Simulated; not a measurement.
# Co2O6Pb2, PBE: a self-consistent calculation at fixed positions

Program: an electronic-structure code (development build), plane waves with its own PAW datasets. The cell is a known structure type with other elements put in, at an estimated volume. It was generated, and needn't be a real material.

## Input

Lengths are in Å, energies in eV and positions fractional. Keys for the starting density, mixing and convergence are left out.

```yaml
crystal:
  lattice:
    - [0.0, 3.83159691, 3.83159691]
    - [3.83159691, 0.0, 3.83159691]
    - [3.83159691, 3.83159691, 0.0]
  symmetry: { detect: false, time_reversal: true }
  atoms:
    - { symbol: Co, position: [0.0, 0.0, 0.0], spin: 5.0 }
    - { symbol: Co, position: [0.5, 0.5, 0.5], spin: 5.0 }
    - { symbol: O, position: [0.75, 0.25, 0.25] }
    - { symbol: O, position: [0.25, 0.75, 0.75] }
    - { symbol: O, position: [0.25, 0.75, 0.25] }
    - { symbol: O, position: [0.75, 0.25, 0.75] }
    - { symbol: O, position: [0.25, 0.25, 0.75] }
    - { symbol: O, position: [0.75, 0.75, 0.25] }
    - { symbol: Pb, position: [0.25, 0.25, 0.25] }
    - { symbol: Pb, position: [0.75, 0.75, 0.75] }
kpoints:
  mp_grid: { grid: [4, 4, 4], shift: [0.0, 0.0, 0.0] }
magnetization:
  spin_polarized: true
scf:
  occupations: { method: gaussian, width: 0.0331 }
hamiltonian:
  pseudopotentials: { kind: paw }
  xc: pbe
basis:
  ecutwfc: 420
```

## Result

- Free energy: -37463.2624 eV per cell, -3746.3262 eV per atom (its zero depends on the PAW datasets)
- Energy extrapolated to zero smearing: -37463.2610 eV per cell
- Valence electrons: 98
- k-points at the start of the run: 36
- Spin: collinear
- Total spin moment of the cell: about 5.3 μB

Electrons near each atom are the smooth valence density's integral over a sphere (radii in Å: Co 1.39, O 0.95, Pb 1.40). The spheres may overlap, only waves up to 11 Å⁻¹ are summed, and the values aren't ionic charges. The spin moments are the program's own, from other spheres that don't overlap.

| Atom | Electrons | Spin moment, μB |
|---|---|---|
| Co 1 | 17.62 | 1.79 |
| Co 2 | 17.62 | 1.79 |
| O 3 | 5.62 | 0.20 |
| O 4 | 5.62 | 0.20 |
| O 5 | 5.62 | 0.20 |
| O 6 | 5.62 | 0.20 |
| O 7 | 5.62 | 0.20 |
| O 8 | 5.62 | 0.20 |
| Pb 9 | 11.81 | 0.06 |
| Pb 10 | 11.81 | 0.06 |

Long-wave Fourier components of the smooth valence density, as the integral over the cell of the density times exp(-iG·r), in electrons:

| h k l | d, Å | Re | Im |
|---|---|---|---|
| 1 1 0 | 3.832 | 19.1 | 0.00 |
| 0 1 1 | 3.832 | 19.1 | 0.00 |
| 1 0 1 | 3.832 | 19.1 | 0.00 |
| 1 -1 0 | 2.709 | 28.4 | 0.00 |
| 0 1 -1 | 2.709 | 28.4 | 0.00 |
| 1 0 -1 | 2.709 | 28.4 | 0.00 |
| 1 2 1 | 2.709 | 28.4 | 0.00 |
| 2 1 1 | 2.709 | 28.4 | 0.00 |
| 1 1 2 | 2.709 | 28.4 | 0.00 |
| 0 2 0 | 2.212 | -10.1 | 0.00 |
| 2 0 0 | 2.212 | -10.1 | 0.00 |
| 0 0 2 | 2.212 | -10.1 | 0.00 |
| 2 2 2 | 2.212 | -10.1 | 0.00 |
| 2 2 0 | 1.916 | 43.1 | 0.00 |

This state isn't known to be the ground state.
